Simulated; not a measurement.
# Ca2Mo2O8, r2SCAN: a self-consistent calculation at fixed positions

Program: an electronic-structure code (development build), plane waves with its own PAW datasets. The cell matches entry 8100225 of the Crystallography Open Database, at 1.000 times its volume per atom.

## Input

Lengths are in Å, energies in eV and positions fractional. Keys for the starting density, mixing and convergence are left out.

```yaml
crystal:
  lattice:
    - [-2.55976, 5.38415, 2.55384]
    - [2.47444, -5.38415, 2.55384]
    - [2.55976, 5.38415, -2.55384]
  atoms:
    - { symbol: Ca, position: [0.6117, 0.25, 0.8617] }
    - { symbol: Ca, position: [0.3883, 0.75, 0.1383] }
    - { symbol: Mo, position: [0.1216, 0.25, 0.3716] }
    - { symbol: Mo, position: [0.8784, 0.75, 0.6284] }
    - { symbol: O, position: [0.1755, 0.118, 0.8695] }
    - { symbol: O, position: [0.7515, 0.382, 0.5575] }
    - { symbol: O, position: [0.8245, 0.882, 0.1305] }
    - { symbol: O, position: [0.2485, 0.618, 0.4425] }
    - { symbol: O, position: [0.0418, 0.324, 0.7178] }
    - { symbol: O, position: [0.3938, 0.176, 0.2178] }
    - { symbol: O, position: [0.9582, 0.676, 0.2822] }
    - { symbol: O, position: [0.6062, 0.824, 0.7822] }
kpoints:
  mp_grid: { grid: [4, 5, 4], shift: [0.0, 0.0, 0.5] }
magnetization:
  spin_polarized: false
scf:
  occupations: { method: methfessel_paxton, width: 0.0492 }
  lower_state_search: "off"
hamiltonian:
  pseudopotentials: { kind: paw }
  xc: r2scan
basis:
  ecutwfc: 500
```

## Result

- Free energy: -18135.3887 eV per cell, -1511.2824 eV per atom (its zero depends on the PAW datasets)
- Energy extrapolated to zero smearing: -18135.3887 eV per cell
- Valence electrons: 96
- k-points at the start of the run: 40
- Spin: not polarised

Electrons near each atom are the smooth valence density's integral over a sphere (radii in Å: Ca 1.40, Mo 1.40, O 0.95). The spheres may overlap, only waves up to 11 Å⁻¹ are summed, and the values aren't ionic charges.

| Atom | Electrons |
|---|---|
| Ca 1 | 8.62 |
| Ca 2 | 8.62 |
| Mo 3 | 15.08 |
| Mo 4 | 15.08 |
| O 5 | 6.05 |
| O 6 | 6.05 |
| O 7 | 6.05 |
| O 8 | 6.05 |
| O 9 | 5.74 |
| O 10 | 5.74 |
| O 11 | 5.74 |
| O 12 | 5.74 |

Long-wave Fourier components of the smooth valence density, as the integral over the cell of the density times exp(-iG·r), in electrons:

| h k l | d, Å | Re | Im |
|---|---|---|---|
| 1 -1 1 | 5.384 | 2.71 | 0.00 |
| 1 0 0 | 4.615 | 10.4 | 0.00 |
| 0 1 -1 | 4.615 | 10.4 | 0.00 |
| 0 0 1 | 4.560 | -7.25 | 0.00 |
| 1 -1 0 | 4.560 | 7.25 | 0.00 |
| 0 1 -2 | 3.002 | -27.2 | 0.00 |
| 2 -1 0 | 3.002 | 27.2 | 0.00 |
| 1 0 1 | 2.967 | -26.8 | 0.00 |
| 1 -2 1 | 2.967 | 26.8 | 0.00 |
| 2 -1 1 | 2.937 | -5.37 | 0.00 |
| 1 -2 2 | 2.937 | -5.37 | 0.00 |
| 1 -1 2 | 2.922 | -7.74 | 0.00 |
| 2 -2 1 | 2.922 | 7.74 | 0.00 |
| 2 -2 2 | 2.692 | -1.35 | 0.00 |

This state isn't known to be the ground state.
